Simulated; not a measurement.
# H4K2O2, r2SCAN: a self-consistent calculation at fixed positions

Program: an electronic-structure code (development build), plane waves with its own PAW datasets. The cell is a known structure type with other elements put in, at an estimated volume. It was generated, and needn't be a real material.

## Input

Lengths are in Å, energies in eV and positions fractional. Keys for the starting density, mixing and convergence are left out.

```yaml
crystal:
  lattice:
    - [4.511211, 0.0, 0.0]
    - [0.0, 3.840333, 0.0]
    - [-0.618614, 0.0, 6.090174]
  atoms:
    - { symbol: H, position: [0.29, 0.04, 0.88] }
    - { symbol: H, position: [0.71, 0.54, 0.12] }
    - { symbol: H, position: [0.71, 0.96, 0.12] }
    - { symbol: H, position: [0.29, 0.46, 0.88] }
    - { symbol: K, position: [0.228, 0.25, 0.295] }
    - { symbol: K, position: [0.772, 0.75, 0.705] }
    - { symbol: O, position: [0.289, 0.25, 0.778] }
    - { symbol: O, position: [0.711, 0.75, 0.222] }
kpoints:
  mp_grid: { grid: [4, 5, 3], shift: [0.5, 0.0, 0.5] }
magnetization:
  spin_polarized: false
scf:
  occupations: { method: fermi_dirac }
  lower_state_search: "off"
hamiltonian:
  pseudopotentials: { kind: paw }
  xc: r2scan
basis:
  ecutwfc: 500
```

## Result

- Free energy: -4285.2787 eV per cell, -535.6598 eV per atom (its zero depends on the PAW datasets)
- Energy extrapolated to zero smearing: -4285.2479 eV per cell
- Valence electrons: 34
- k-points at the start of the run: 18
- Spin: not polarised

Electrons near each atom are the smooth valence density's integral over a sphere (radii in Å: H 0.66, K 1.40, O 0.95). The spheres may overlap, only waves up to 11 Å⁻¹ are summed, and the values aren't ionic charges.

| Atom | Electrons |
|---|---|
| H 1 | 0.95 |
| H 2 | 0.95 |
| H 3 | 0.95 |
| H 4 | 0.95 |
| K 5 | 7.86 |
| K 6 | 7.86 |
| O 7 | 5.92 |
| O 8 | 5.92 |

Long-wave Fourier components of the smooth valence density, as its integral over the cell times exp(-iG·r), in electrons:

| h k l | d, Å | Re | Im |
|---|---|---|---|
| 0 0 1 | 6.090 | 0.41 | 0.00 |
| 1 0 0 | 4.488 | -1.48 | 0.00 |
| 1 0 -1 | 3.801 | -1.36 | 0.00 |
| 1 0 1 | 3.450 | -1.06 | 0.00 |
| 0 1 1 | 3.248 | -0.63 | 0.00 |
| 0 1 -1 | 3.248 | 0.63 | 0.00 |
| 0 0 2 | 3.045 | -17.0 | 0.00 |
| 1 1 0 | 2.918 | -18.8 | 0.00 |
| 1 -1 0 | 2.918 | 18.8 | 0.00 |
| 1 1 -1 | 2.702 | 4.22 | 0.00 |
| 1 -1 -1 | 2.702 | -4.22 | 0.00 |
| 1 0 -2 | 2.647 | -8.47 | 0.00 |
| 1 1 1 | 2.567 | -2.25 | 0.00 |
| 1 -1 1 | 2.567 | 2.25 | 0.00 |

This state isn't known to be the ground state.
